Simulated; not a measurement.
# Se4Nb2Pb2, r2SCAN +U: a self-consistent calculation at fixed positions

Program: an electronic-structure code (development build), plane waves with its own PAW datasets. The cell is disordered. It was generated, and needn't be a real material.

## Input

Lengths are in Å, energies in eV and positions fractional. Keys for the starting density, mixing and convergence are left out.

```yaml
crystal:
  lattice:
    - [6.646207, 1.265655, -0.144193]
    - [0.779939, 6.386295, -0.511072]
    - [0.903185, -0.407228, 4.985783]
  atoms:
    - { symbol: Se, position: [0.128188, 0.914941, 0.721496] }
    - { symbol: Se, position: [0.445621, 0.002666, 0.946839] }
    - { symbol: Se, position: [0.846483, 0.730659, 0.944453] }
    - { symbol: Se, position: [0.632749, 0.619293, 0.560623] }
    - { symbol: Nb, position: [0.753918, 0.310147, 0.018833] }
    - { symbol: Nb, position: [0.256496, 0.646216, 0.152813] }
    - { symbol: Pb, position: [0.137805, 0.334641, 0.578421] }
    - { symbol: Pb, position: [0.736083, 0.014282, 0.472932] }
kpoints:
  mp_grid: { grid: [3, 3, 4], shift: [0.0, 0.0, 0.5] }
magnetization:
  spin_polarized: false
scf:
  occupations: { method: fermi_dirac }
  lower_state_search: "off"
hamiltonian:
  pseudopotentials: { kind: paw }
  xc: r2scan
  hubbard:
    projectors: all-electron-ortho-atomic
    sites: [{ species: Nb, l: d, u_eff: 3.61 }]
basis:
  ecutwfc: 500
```

## Result

- Free energy: -54869.4462 eV per cell, -6858.6808 eV per atom (its zero depends on the PAW datasets)
- Energy extrapolated to zero smearing: -54869.3802 eV per cell
- Valence electrons: 118
- k-points at the start of the run: 18
- Spin: not polarised

Electrons near each atom are the smooth valence density's integral over a sphere (radii in Å: Se 1.40, Nb 1.40, Pb 1.40). The spheres may overlap, only waves up to 11 Å⁻¹ are summed, and the values aren't ionic charges.

| Atom | Electrons |
|---|---|
| Se 1 | 15.01 |
| Se 2 | 14.95 |
| Se 3 | 15.08 |
| Se 4 | 14.94 |
| Nb 5 | 10.96 |
| Nb 6 | 10.91 |
| Pb 7 | 11.92 |
| Pb 8 | 11.98 |

Eigenvalues of the Hubbard occupation matrices (for one spin):

- Nb 5 4d: 0.09 0.13 0.20 0.73 0.86
- Nb 6 4d: 0.08 0.10 0.14 0.77 0.87

Long-wave Fourier components of the smooth valence density, as the integral over the cell of the density times exp(-iG·r), in electrons:

| h k l | d, Å | Re | Im |
|---|---|---|---|
| 1 0 0 | 6.325 | 1.34 | 10.2 |
| 0 1 0 | 6.035 | 9.62 | 18.6 |
| 1 1 0 | 5.335 | -5.44 | -4.61 |
| 0 0 1 | 4.944 | 5.98 | 21.6 |
| 1 0 1 | 4.315 | -0.58 | 7.05 |
| 0 1 -1 | 4.236 | 11.3 | -5.41 |
| 1 -1 0 | 3.786 | 0.05 | -5.71 |
| 1 1 -1 | 3.637 | -16.9 | 12.1 |
| 1 1 1 | 3.616 | 8.58 | -0.74 |
| 1 0 -1 | 3.578 | -4.67 | -7.60 |
| 0 1 1 | 3.514 | 0.72 | 16.9 |
| 1 -1 1 | 3.413 | -8.02 | -9.82 |
| 2 1 0 | 3.283 | 5.55 | 4.40 |
| 2 0 0 | 3.163 | -19.8 | -13.0 |

This state isn't known to be the ground state.
